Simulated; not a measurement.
# Rb2PbCl6, PBE: a self-consistent calculation at fixed positions

Program: an electronic-structure code (development build), plane waves with its own PAW datasets. The cell is strained, with displaced atoms. It was generated, and needn't be a real material.

## Input

Lengths are in Å, energies in eV and positions fractional. Keys for the starting density, mixing and convergence are left out.

```yaml
crystal:
  lattice:
    - [-0.000879, 5.008678, 5.010418]
    - [5.009195, -0.000848, 5.010387]
    - [5.009943, 5.009396, -0.001596]
  atoms:
    - { symbol: Rb, position: [0.25433, 0.260778, 0.23892] }
    - { symbol: Rb, position: [0.751648, 0.762013, 0.742092] }
    - { symbol: Pb, position: [0.988718, 0.997748, 0.992632] }
    - { symbol: Cl, position: [0.743649, 0.267587, 0.226472] }
    - { symbol: Cl, position: [0.257634, 0.758612, 0.228851] }
    - { symbol: Cl, position: [0.250122, 0.766084, 0.740029] }
    - { symbol: Cl, position: [0.745628, 0.221222, 0.763312] }
    - { symbol: Cl, position: [0.246976, 0.234625, 0.75904] }
    - { symbol: Cl, position: [0.761163, 0.75543, 0.240454] }
kpoints:
  mp_grid: { grid: [3, 3, 3], shift: [0.0, 0.0, 0.0] }
magnetization:
  spin_polarized: false
scf:
  occupations: { method: fermi_dirac }
  lower_state_search: "off"
hamiltonian:
  pseudopotentials: { kind: paw }
  xc: pbe
basis:
  ecutwfc: 420
```

## Result

- Free energy: -24929.0953 eV per cell, -2769.8995 eV per atom (its zero depends on the PAW datasets)
- Energy extrapolated to zero smearing: -24929.0952 eV per cell
- Valence electrons: 74
- k-points at the start of the run: 14
- Spin: not polarised

Electrons near each atom are the smooth valence density's integral over a sphere (radii in Å: Rb 1.40, Pb 1.40, Cl 1.28). The spheres may overlap, only waves up to 11 Å⁻¹ are summed, and the values aren't ionic charges.

| Atom | Electrons |
|---|---|
| Rb 1 | 7.44 |
| Rb 2 | 7.44 |
| Pb 3 | 12.21 |
| Cl 4 | 6.22 |
| Cl 5 | 6.21 |
| Cl 6 | 6.25 |
| Cl 7 | 6.27 |
| Cl 8 | 6.23 |
| Cl 9 | 6.27 |

Long-wave Fourier components of the smooth valence density, as the integral over the cell of the density times exp(-iG·r), in electrons:

| h k l | d, Å | Re | Im |
|---|---|---|---|
| 0 0 1 | 5.787 | 13.9 | 0.60 |
| 1 0 0 | 5.785 | 11.0 | 0.71 |
| 0 1 0 | 5.785 | 13.5 | 0.26 |
| 1 1 1 | 5.784 | 11.9 | 1.35 |
| 1 1 0 | 5.011 | 8.62 | 1.65 |
| 0 1 1 | 5.010 | 8.60 | 2.14 |
| 1 0 1 | 5.010 | 8.54 | 1.67 |
| 1 0 -1 | 3.544 | 9.85 | 0.11 |
| 0 1 -1 | 3.543 | 9.96 | -3.96 |
| 1 -1 0 | 3.542 | 9.95 | 0.09 |
| 1 2 1 | 3.542 | 9.67 | 1.83 |
| 1 1 2 | 3.542 | 9.93 | -0.06 |
| 2 1 1 | 3.542 | 9.74 | 1.14 |
| 1 1 -1 | 3.022 | 8.15 | 0.30 |

This state isn't known to be the ground state.
